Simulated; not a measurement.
# LuGe2, PBE0: a self-consistent calculation at fixed positions

Program: an electronic-structure code (development build), plane waves with its own PAW datasets. The cell is a known structure type with other elements put in, at an estimated volume. It was generated, and needn't be a real material.

## Input

Lengths are in Å, energies in eV and positions fractional. Keys for the starting density, mixing and convergence are left out.

```yaml
crystal:
  lattice:
    - [0.0, 3.25835, 0.0]
    - [3.25835, 0.0, 0.0]
    - [1.629175, 1.629175, -5.767458]
  atoms:
    - { symbol: Lu, position: [0.0, 0.0, 0.0] }
    - { symbol: Ge, position: [0.333, 0.333, 0.334] }
    - { symbol: Ge, position: [0.667, 0.667, 0.666] }
kpoints:
  mp_grid: { grid: [4, 4, 2], shift: [0, 0, 0] }
magnetization:
  spin_polarized: false
scf:
  occupations: { method: gaussian, width: 0.0878 }
hamiltonian:
  pseudopotentials: { kind: paw }
  xc: pbe0
basis:
  ecutwfc: 420
```

## Result

The hybrid ran on the mesh above. Its free energy and density were then corrected to a 6×6×3 mesh, by adding the change that a PBE run showed between the two meshes.

- Free energy: -23321.7421 eV per cell, -7773.9140 eV per atom (its zero depends on the PAW datasets)
- Valence electrons: 53
- k-points at the start of the run: 14
- Spin: not polarised

Electrons near each atom are the smooth valence density's integral over a sphere (radii in Å: Lu 1.40, Ge 1.40). The spheres may overlap, only waves up to 11 Å⁻¹ are summed, and the values aren't ionic charges.

| Atom | Electrons |
|---|---|
| Lu 1 | 23.02 |
| Ge 2 | 12.80 |
| Ge 3 | 12.80 |

Long-wave Fourier components of the smooth valence density, as its integral over the cell times exp(-iG·r), in electrons:

| h k l | d, Å | Re | Im |
|---|---|---|---|
| 0 0 1 | 5.768 | 9.63 | 0.00 |
| 0 1 0 | 3.136 | 7.72 | 0.00 |
| 0 1 1 | 3.136 | 7.72 | 0.00 |
| 1 0 0 | 3.136 | 7.72 | 0.00 |
| 1 0 1 | 3.136 | 7.72 | 0.00 |
| 0 0 2 | 2.884 | 7.45 | 0.00 |
| 0 1 2 | 2.486 | 32.3 | 0.00 |
| 0 1 -1 | 2.486 | 32.2 | 0.00 |
| 1 0 2 | 2.486 | 32.3 | 0.00 |
| 1 0 -1 | 2.486 | 32.2 | 0.00 |
| 1 1 1 | 2.304 | 30.4 | 0.00 |
| 1 -1 0 | 2.304 | 30.4 | 0.00 |
| 1 1 0 | 2.140 | 5.70 | 0.00 |
| 1 1 2 | 2.140 | 5.69 | 0.00 |

This state isn't known to be the ground state.
